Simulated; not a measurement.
# Si, r2SCAN: a self-consistent calculation at fixed positions

Program: an electronic-structure code (development build), plane waves with its own PAW datasets. The system is an isolated atom, molecule or cluster in a periodic box.

## Input

Lengths are in Å, energies in eV and positions fractional. Keys for the starting density, mixing and convergence are left out.

```yaml
crystal:
  lattice:
    - [9.624501, 0.0, 0.0]
    - [0.0, 9.20357, 0.0]
    - [0.0, 0.0, 9.899414]
  atoms:
    - { symbol: Si, position: [0.130376, 0.389541, 0.589297] }
kpoints:
  mp_grid: { grid: [1, 1, 1], shift: [0.0, 0.0, 0.0] }
magnetization:
  spin_polarized: false
scf:
  occupations: { method: cold, width: 0.1558 }
  lower_state_search: "off"
hamiltonian:
  pseudopotentials: { kind: paw }
  xc: r2scan
basis:
  ecutwfc: 500
```

## Result

- Free energy: -633.2713 eV per cell, -633.2713 eV per atom (its zero depends on the PAW datasets)
- Energy extrapolated to zero smearing: -633.2191 eV per cell
- Valence electrons: 4
- k-points at the start of the run: 1
- Spin: not polarised

Electrons near each atom are the smooth valence density's integral over a sphere (radii in Å: Si 1.40). The spheres may overlap, only waves up to 11 Å⁻¹ are summed, and the values aren't ionic charges.

| Atom | Electrons |
|---|---|
| Si 1 | 2.53 |

Long-wave Fourier components of the smooth valence density, as its integral over the cell times exp(-iG·r), in electrons:

| h k l | d, Å | Re | Im |
|---|---|---|---|
| 0 0 1 | 9.899 | -2.95 | 1.86 |
| 1 0 0 | 9.624 | 2.36 | -2.53 |
| 0 1 0 | 9.204 | -2.62 | -2.18 |
| 1 0 1 | 6.901 | -0.57 | 2.97 |
| 1 0 -1 | 6.901 | -2.92 | 0.77 |
| 0 1 1 | 6.740 | 2.96 | 0.40 |
| 0 1 -1 | 6.740 | 0.93 | 2.84 |
| 1 1 0 | 6.652 | -2.94 | 0.37 |
| 1 -1 0 | 6.652 | -0.17 | 2.96 |
| 1 1 1 | 5.521 | 2.01 | -1.64 |
| 1 1 -1 | 5.521 | 2.35 | 1.10 |
| 1 -1 1 | 5.521 | -1.25 | -2.27 |
| 1 -1 -1 | 5.521 | 1.50 | -2.11 |
| 0 0 2 | 4.950 | 1.01 | -2.11 |

This state isn't known to be the ground state.
